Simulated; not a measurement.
# La3F9, r2SCAN with spin-orbit coupling: a self-consistent calculation at fixed positions

Program: an electronic-structure code (development build), plane waves with its own PAW datasets. The cell is a known structure type with other elements put in, then strained and with its atoms displaced. It was generated, and needn't be a real material.

## Input

Lengths are in Å, energies in eV and positions fractional. Keys for the starting density, mixing and convergence are left out.

```yaml
crystal:
  lattice:
    - [5.544462, -0.031934, 0.002394]
    - [-0.031934, 5.70691, -0.004856]
    - [0.002394, -0.004856, 5.515254]
  atoms:
    - { symbol: La, position: [0.496531, 0.505662, 0.981794] }
    - { symbol: La, position: [0.011281, 0.516016, 0.482527] }
    - { symbol: La, position: [0.514771, 0.9915, 0.498916] }
    - { symbol: F, position: [0.493373, 0.49413, 0.514745] }
    - { symbol: F, position: [0.253327, 0.252183, 0.256633] }
    - { symbol: F, position: [0.743387, 0.249713, 0.257485] }
    - { symbol: F, position: [0.774945, 0.730973, 0.248999] }
    - { symbol: F, position: [0.259313, 0.72054, 0.248627] }
    - { symbol: F, position: [0.244649, 0.77544, 0.766357] }
    - { symbol: F, position: [0.736039, 0.749772, 0.750421] }
    - { symbol: F, position: [0.750658, 0.266435, 0.756028] }
    - { symbol: F, position: [0.255297, 0.26013, 0.74357] }
kpoints:
  mp_grid: { grid: [3, 3, 3], shift: [0.5, 0.5, 0.0] }
magnetization:
  noncollinear: true
  spin_orbit: true
scf:
  occupations: { method: fermi_dirac }
hamiltonian:
  pseudopotentials: { kind: paw_fr }
  xc: r2scan
basis:
  ecutwfc: 500
```

## Result

- Free energy: -26064.1839 eV per cell, -2172.0153 eV per atom (its zero depends on the PAW datasets)
- Energy extrapolated to zero smearing: -26064.1839 eV per cell
- Valence electrons: 96
- k-points at the start of the run: 14
- Spin: spinor wavefunctions, with every site's spin moment under 0.01 μB

Electrons near each atom are the smooth valence density's integral over a sphere (radii in Å: La 1.40, F 0.96). The spheres may overlap, only waves up to 11 Å⁻¹ are summed, and the values aren't ionic charges.

| Atom | Electrons |
|---|---|
| La 1 | 8.21 |
| La 2 | 8.23 |
| La 3 | 8.11 |
| F 4 | 6.79 |
| F 5 | 6.77 |
| F 6 | 6.77 |
| F 7 | 6.79 |
| F 8 | 6.82 |
| F 9 | 6.76 |
| F 10 | 6.80 |
| F 11 | 6.77 |
| F 12 | 6.78 |

Long-wave Fourier components of the smooth valence density, as its integral over the cell times exp(-iG·r), in electrons:

| h k l | d, Å | Re | Im |
|---|---|---|---|
| 0 1 0 | 5.707 | -16.6 | 0.92 |
| 1 0 0 | 5.544 | -14.6 | -0.39 |
| 0 0 1 | 5.515 | -14.0 | 0.62 |
| 1 -1 0 | 3.999 | 0.74 | -0.51 |
| 0 1 -1 | 3.969 | 0.72 | -0.43 |
| 0 1 1 | 3.962 | 0.64 | 2.07 |
| 1 1 0 | 3.954 | 0.64 | 1.69 |
| 1 0 1 | 3.912 | 0.64 | -2.74 |
| 1 0 -1 | 3.908 | 0.78 | 2.38 |
| 1 -1 1 | 3.240 | 7.39 | 1.32 |
| 1 -1 -1 | 3.235 | 6.40 | -2.17 |
| 1 1 -1 | 3.215 | 6.03 | -3.14 |
| 1 1 1 | 3.213 | 11.5 | -0.02 |
| 0 2 0 | 2.853 | -25.9 | 0.10 |

This state isn't known to be the ground state.
